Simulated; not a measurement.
# Ce12Ru4, a composed functional: a self-consistent calculation at fixed positions

Program: an electronic-structure code (development build), plane waves with its own PAW datasets. The cell is strained, with displaced atoms. It was generated, and needn't be a real material.

## Input

Lengths are in Å, energies in eV and positions fractional. Keys for the starting density, mixing and convergence are left out.

```yaml
crystal:
  lattice:
    - [7.42225867, 0.02718173, -0.00251967]
    - [0.03701925, 10.06975034, -0.16211826]
    - [-0.00223332, -0.10550919, 6.44333303]
  atoms:
    - { symbol: Ce, position: [0.1792356, 0.07889517, 0.66356177] }
    - { symbol: Ce, position: [0.31472191, 0.93789516, 0.15718589] }
    - { symbol: Ce, position: [0.68502601, 0.43768397, 0.82321897] }
    - { symbol: Ce, position: [0.83536137, 0.56414597, 0.33785883] }
    - { symbol: Ce, position: [0.83216005, 0.94274812, 0.32750808] }
    - { symbol: Ce, position: [0.68873671, 0.07091786, 0.83665229] }
    - { symbol: Ce, position: [0.33340822, 0.57550903, 0.17525874] }
    - { symbol: Ce, position: [0.18778431, 0.43303221, 0.66501995] }
    - { symbol: Ce, position: [0.04354336, 0.25525686, 0.14525929] }
    - { symbol: Ce, position: [0.45432651, 0.75728153, 0.64701017] }
    - { symbol: Ce, position: [0.55510314, 0.25612901, 0.34516261] }
    - { symbol: Ce, position: [0.94473091, 0.74752082, 0.85122673] }
    - { symbol: Ru, position: [0.37387843, 0.2464114, 0.95109135] }
    - { symbol: Ru, position: [0.14059676, 0.73683529, 0.46647111] }
    - { symbol: Ru, position: [0.87110863, 0.25759206, 0.54184642] }
    - { symbol: Ru, position: [0.61460384, 0.74555697, 0.04805928] }
kpoints:
  mp_grid: { grid: [3, 2, 3], shift: [0.5, 0.5, 0.0] }
magnetization:
  spin_polarized: false
scf:
  occupations: { method: methfessel_paxton, width: 0.0181 }
  lower_state_search: "off"
hamiltonian:
  pseudopotentials: { kind: paw }
  xc: { exchange: { b88: 0.33, pbe: 0.67 }, correlation: pbe }
basis:
  ecutwfc: 420
```

## Result

- Free energy: -102544.2182 eV per cell, -6409.0136 eV per atom (its zero depends on the PAW datasets)
- Energy extrapolated to zero smearing: -102544.2183 eV per cell
- Valence electrons: 208
- k-points at the start of the run: 9
- Spin: not polarised

Electrons near each atom are the smooth valence density's integral over a sphere (radii in Å: Ce 1.40, Ru 1.40). The spheres may overlap, only waves up to 11 Å⁻¹ are summed, and the values aren't ionic charges.

| Atom | Electrons |
|---|---|
| Ce 1 | 9.37 |
| Ce 2 | 9.32 |
| Ce 3 | 9.36 |
| Ce 4 | 9.35 |
| Ce 5 | 9.32 |
| Ce 6 | 9.34 |
| Ce 7 | 9.40 |
| Ce 8 | 9.35 |
| Ce 9 | 9.41 |
| Ce 10 | 9.45 |
| Ce 11 | 9.43 |
| Ce 12 | 9.40 |
| Ru 13 | 15.16 |
| Ru 14 | 15.20 |
| Ru 15 | 15.21 |
| Ru 16 | 15.15 |

Long-wave Fourier components of the smooth valence density, as its integral over the cell times exp(-iG·r), in electrons:

| h k l | d, Å | Re | Im |
|---|---|---|---|
| 0 1 0 | 10.066 | -2.57 | -1.30 |
| 1 0 0 | 7.422 | -0.39 | -0.59 |
| 0 0 1 | 6.441 | -0.64 | 0.72 |
| 1 1 0 | 5.995 | 1.81 | -2.81 |
| 1 -1 0 | 5.953 | -2.68 | 1.90 |
| 0 1 -1 | 5.507 | -7.99 | 0.28 |
| 0 1 1 | 5.347 | 14.5 | 0.33 |
| 0 2 0 | 5.033 | -42.4 | -3.41 |
| 1 0 -1 | 4.866 | -31.3 | 0.59 |
| 1 0 1 | 4.863 | -30.7 | 1.00 |
| 1 1 -1 | 4.432 | -27.9 | 1.29 |
| 1 -1 1 | 4.413 | 32.1 | 0.08 |
| 1 1 1 | 4.346 | -28.9 | -3.62 |
| 1 -1 -1 | 4.331 | 28.4 | -1.76 |

This state isn't known to be the ground state.
